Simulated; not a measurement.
# Zn2Sb2, r2SCAN: a self-consistent calculation at fixed positions

Program: an electronic-structure code (development build), plane waves with its own PAW datasets. The cell is a crystal's, with a point defect. It was generated, and needn't be a real material.

## Input

Lengths are in Å, energies in eV and positions fractional. Keys for the starting density, mixing and convergence are left out.

```yaml
crystal:
  lattice:
    - [4.349327, 0.037039, 0.094785]
    - [-2.142587, 3.907744, -0.065189]
    - [0.159305, -0.034538, 7.469013]
  atoms:
    - { symbol: Zn, position: [0.375066, 0.674195, 0.613894] }
    - { symbol: Zn, position: [0.632263, 0.29608, 0.379249] }
    - { symbol: Sb, position: [0.385361, 0.724342, 0.257485] }
    - { symbol: Sb, position: [0.71193, 0.364358, 0.731175] }
kpoints:
  mp_grid: { grid: [5, 5, 3], shift: [0.0, 0.0, 0.0] }
magnetization:
  spin_polarized: false
scf:
  occupations: { method: fermi_dirac }
  lower_state_search: "off"
hamiltonian:
  pseudopotentials: { kind: paw }
  xc: r2scan
basis:
  ecutwfc: 500
```

## Result

- Free energy: -19648.4402 eV per cell, -4912.1100 eV per atom (its zero depends on the PAW datasets)
- Energy extrapolated to zero smearing: -19648.3939 eV per cell
- Valence electrons: 54
- k-points at the start of the run: 38
- Spin: not polarised

Electrons near each atom are the smooth valence density's integral over a sphere (radii in Å: Zn 1.40, Sb 1.40). The spheres may overlap, only waves up to 11 Å⁻¹ are summed, and the values aren't ionic charges.

| Atom | Electrons |
|---|---|
| Zn 1 | 11.24 |
| Zn 2 | 11.29 |
| Sb 3 | 13.10 |
| Sb 4 | 13.09 |

Long-wave Fourier components of the smooth valence density, as its integral over the cell times exp(-iG·r), in electrons:

| h k l | d, Å | Re | Im |
|---|---|---|---|
| 0 0 1 | 7.463 | -18.7 | -0.43 |
| 0 1 0 | 3.926 | -15.9 | 1.84 |
| 1 0 0 | 3.830 | -23.5 | 3.58 |
| 1 -1 0 | 3.775 | -19.3 | 1.22 |
| 0 0 2 | 3.732 | -18.6 | -1.39 |
| 0 1 -1 | 3.488 | -0.04 | 6.48 |
| 0 1 1 | 3.461 | 11.7 | -5.20 |
| 1 0 1 | 3.455 | 2.68 | 4.23 |
| 1 -1 1 | 3.428 | 11.7 | 0.68 |
| 1 0 -1 | 3.362 | 16.8 | -5.85 |
| 1 -1 -1 | 3.313 | 1.14 | -1.31 |
| 1 0 2 | 2.719 | -2.16 | -2.74 |
| 0 1 -2 | 2.718 | -6.49 | -3.99 |
| 1 -1 2 | 2.712 | 20.2 | -0.74 |

This state isn't known to be the ground state.
